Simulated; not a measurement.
# Sc3Ag3Sn3, PBE: a self-consistent calculation at fixed positions

Program: an electronic-structure code (development build), plane waves with its own PAW datasets. The cell is strained, with displaced atoms. It was generated, and needn't be a real material.

## Input

Lengths are in Å, energies in eV and positions fractional. Keys for the starting density, mixing and convergence are left out.

```yaml
crystal:
  lattice:
    - [3.479497, 6.067894, -0.213825]
    - [-3.647747, 6.165033, -0.09195]
    - [-0.074671, -0.108162, 4.522531]
  atoms:
    - { symbol: Sc, position: [0.54958, 0.438608, 0.555369] }
    - { symbol: Sc, position: [0.417566, 0.024894, 0.530049] }
    - { symbol: Sc, position: [0.005078, 0.552418, 0.457694] }
    - { symbol: Ag, position: [0.246873, 0.775051, 0.010113] }
    - { symbol: Ag, position: [0.740604, 0.004938, 0.007596] }
    - { symbol: Ag, position: [0.025413, 0.226734, 0.002839] }
    - { symbol: Sn, position: [0.679073, 0.64983, 0.031328] }
    - { symbol: Sn, position: [0.321475, 0.336652, 0.995887] }
    - { symbol: Sn, position: [0.996685, 0.013312, 0.52603] }
kpoints:
  mp_grid: { grid: [3, 3, 4], shift: [0.0, 0.0, 0.5] }
magnetization:
  spin_polarized: false
scf:
  occupations: { method: fermi_dirac }
  lower_state_search: "off"
hamiltonian:
  pseudopotentials: { kind: paw }
  xc: pbe
basis:
  ecutwfc: 420
```

## Result

- Free energy: -47255.0024 eV per cell, -5250.5558 eV per atom (its zero depends on the PAW datasets)
- Energy extrapolated to zero smearing: -47254.9516 eV per cell
- Valence electrons: 132
- k-points at the start of the run: 18
- Spin: not polarised

Electrons near each atom are the smooth valence density's integral over a sphere (radii in Å: Sc 1.40, Ag 1.40, Sn 1.40). The spheres may overlap, only waves up to 11 Å⁻¹ are summed, and the values aren't ionic charges.

| Atom | Electrons |
|---|---|
| Sc 1 | 9.39 |
| Sc 2 | 9.41 |
| Sc 3 | 9.45 |
| Ag 4 | 18.14 |
| Ag 5 | 18.13 |
| Ag 6 | 18.26 |
| Sn 7 | 12.45 |
| Sn 8 | 12.52 |
| Sn 9 | 12.37 |

Long-wave Fourier components of the smooth valence density, as the integral over the cell of the density times exp(-iG·r), in electrons:

| h k l | d, Å | Re | Im |
|---|---|---|---|
| 0 1 0 | 6.231 | 12.6 | -4.09 |
| 1 1 0 | 6.109 | 7.73 | -2.91 |
| 1 0 0 | 6.078 | 10.1 | -4.52 |
| 0 0 1 | 4.516 | 33.8 | 0.10 |
| 1 0 -1 | 3.723 | 0.16 | 2.65 |
| 1 1 -1 | 3.721 | 1.42 | -6.62 |
| 0 1 1 | 3.666 | 8.99 | 3.71 |
| 0 1 -1 | 3.648 | 0.46 | -1.39 |
| 1 2 0 | 3.580 | 10.3 | 16.8 |
| 1 -1 0 | 3.561 | 10.0 | 13.9 |
| 1 1 1 | 3.549 | 0.53 | 2.33 |
| 1 0 1 | 3.534 | 3.16 | -4.39 |
| 2 1 0 | 3.493 | 0.77 | -18.7 |
| 0 2 0 | 3.116 | 5.87 | -3.95 |

This state isn't known to be the ground state.
